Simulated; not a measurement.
# Cl2Cd2Br5, a composed functional: a self-consistent calculation at fixed positions

Program: an electronic-structure code (development build), plane waves with its own PAW datasets. The cell is a crystal's, with a point defect. It was generated, and needn't be a real material.

## Input

Lengths are in Å, energies in eV and positions fractional. Keys for the starting density, mixing and convergence are left out.

```yaml
crystal:
  lattice:
    - [3.577137, 6.273231, 0.009706]
    - [-3.570415, 6.26935, -0.173346]
    - [0.159695, -0.082423, 6.512861]
  atoms:
    - { symbol: Cl, position: [0.332557, 0.30761, 0.634731] }
    - { symbol: Cl, position: [0.688496, 0.690772, 0.15203] }
    - { symbol: Cd, position: [0.978879, 0.013143, 0.379547] }
    - { symbol: Cd, position: [0.001968, 0.01504, 0.893216] }
    - { symbol: Br, position: [0.165608, 0.179865, 0.12784] }
    - { symbol: Br, position: [0.867241, 0.307189, 0.627812] }
    - { symbol: Br, position: [0.675611, 0.177875, 0.135873] }
    - { symbol: Br, position: [0.814988, 0.824846, 0.616078] }
    - { symbol: Br, position: [0.173301, 0.638378, 0.170448] }
kpoints:
  mp_grid: { grid: [2, 2, 2], shift: [0, 0, 0] }
magnetization:
  spin_polarized: false
scf:
  occupations: { method: cold, width: 0.0512 }
hamiltonian:
  pseudopotentials: { kind: paw }
  xc: { exchange: pbe, correlation: pbe, exx: { coeff: 0.309 } }
basis:
  ecutwfc: 420
```

## Result

The hybrid ran on the mesh above. Its free energy and density were then corrected to a 3×3×3 mesh, by adding the change that a PBE run showed between the two meshes.

- Free energy: -32603.2990 eV per cell, -3622.5888 eV per atom (its zero depends on the PAW datasets)
- Valence electrons: 89
- k-points at the start of the run: 8
- Spin: not polarised

Electrons near each atom are the smooth valence density's integral over a sphere (radii in Å: Cl 1.28, Cd 1.40, Br 1.40). The spheres may overlap, only waves up to 11 Å⁻¹ are summed, and the values aren't ionic charges.

| Atom | Electrons |
|---|---|
| Cl 1 | 5.94 |
| Cl 2 | 5.91 |
| Cd 3 | 18.85 |
| Cd 4 | 18.69 |
| Br 5 | 6.01 |
| Br 6 | 6.17 |
| Br 7 | 6.12 |
| Br 8 | 5.92 |
| Br 9 | 5.91 |

Long-wave Fourier components of the smooth valence density, as its integral over the cell times exp(-iG·r), in electrons:

| h k l | d, Å | Re | Im |
|---|---|---|---|
| 0 0 1 | 6.505 | 2.75 | -7.17 |
| 1 1 0 | 6.270 | 28.7 | 3.93 |
| 1 0 0 | 6.211 | 39.2 | 7.20 |
| 0 1 0 | 6.200 | 33.0 | -9.49 |
| 0 1 -1 | 4.620 | -3.03 | 2.86 |
| 1 1 -1 | 4.574 | 2.38 | -1.81 |
| 1 0 1 | 4.563 | -0.62 | -3.50 |
| 1 1 1 | 4.457 | 2.60 | -7.43 |
| 1 0 -1 | 4.424 | -0.81 | -3.73 |
| 0 1 1 | 4.367 | 6.77 | 0.60 |
| 2 1 0 | 3.611 | 34.1 | -0.69 |
| 1 2 0 | 3.604 | 26.2 | -6.55 |
| 1 -1 0 | 3.571 | 34.5 | 6.63 |
| 0 0 2 | 3.252 | 0.30 | 4.97 |

This state isn't known to be the ground state.
